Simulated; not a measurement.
# As2Cd2Sc, r2SCAN: a self-consistent calculation at fixed positions

Program: an electronic-structure code (development build), plane waves with its own PAW datasets. The cell is a known structure type with other elements put in, then strained and with its atoms displaced. It was generated, and needn't be a real material.

## Input

Lengths are in Å, energies in eV and positions fractional. Keys for the starting density, mixing and convergence are left out.

```yaml
crystal:
  lattice:
    - [4.246092, -0.000491, -0.005573]
    - [-2.123471, 3.658273, 0.001894]
    - [-0.009118, -0.001686, 6.94877]
  atoms:
    - { symbol: As, position: [0.379419, 0.663527, 0.271782] }
    - { symbol: As, position: [0.617933, 0.303602, 0.80942] }
    - { symbol: Cd, position: [0.336334, 0.707609, 0.602394] }
    - { symbol: Cd, position: [0.645864, 0.342509, 0.36678] }
    - { symbol: Sc, position: [0.968568, 0.056893, 0.997849] }
kpoints:
  mp_grid: { grid: [5, 5, 3], shift: [0.0, 0.5, 0.5] }
magnetization:
  spin_polarized: false
scf:
  occupations: { method: fermi_dirac }
  lower_state_search: "off"
hamiltonian:
  pseudopotentials: { kind: paw }
  xc: r2scan
basis:
  ecutwfc: 500
```

## Result

- Free energy: -28406.8265 eV per cell, -5681.3653 eV per atom (its zero depends on the PAW datasets)
- Energy extrapolated to zero smearing: -28406.7617 eV per cell
- Valence electrons: 81
- k-points at the start of the run: 38
- Spin: not polarised

Electrons near each atom are the smooth valence density's integral over a sphere (radii in Å: As 1.40, Cd 1.40, Sc 1.40). The spheres may overlap, only waves up to 11 Å⁻¹ are summed, and the values aren't ionic charges.

| Atom | Electrons |
|---|---|
| As 1 | 14.60 |
| As 2 | 14.24 |
| Cd 3 | 18.94 |
| Cd 4 | 19.05 |
| Sc 5 | 9.45 |

Long-wave Fourier components of the smooth valence density, as its integral over the cell times exp(-iG·r), in electrons:

| h k l | d, Å | Re | Im |
|---|---|---|---|
| 0 0 1 | 6.949 | -14.1 | -3.28 |
| 1 -1 0 | 3.673 | -16.1 | 1.17 |
| 1 0 0 | 3.672 | -26.5 | 0.38 |
| 0 1 0 | 3.658 | -15.1 | -1.67 |
| 0 0 2 | 3.474 | -9.13 | 11.3 |
| 1 0 -1 | 3.250 | 14.7 | 4.65 |
| 1 -1 -1 | 3.250 | 12.0 | 3.32 |
| 1 -1 1 | 3.244 | 18.7 | -4.65 |
| 1 0 1 | 3.243 | 18.0 | 9.59 |
| 0 1 -1 | 3.238 | 12.4 | -16.1 |
| 0 1 1 | 3.236 | 15.4 | -4.46 |
| 1 0 -2 | 2.527 | 36.7 | 6.05 |
| 1 -1 -2 | 2.526 | -15.4 | 2.80 |
| 1 -1 2 | 2.521 | 29.3 | 5.19 |

This state isn't known to be the ground state.
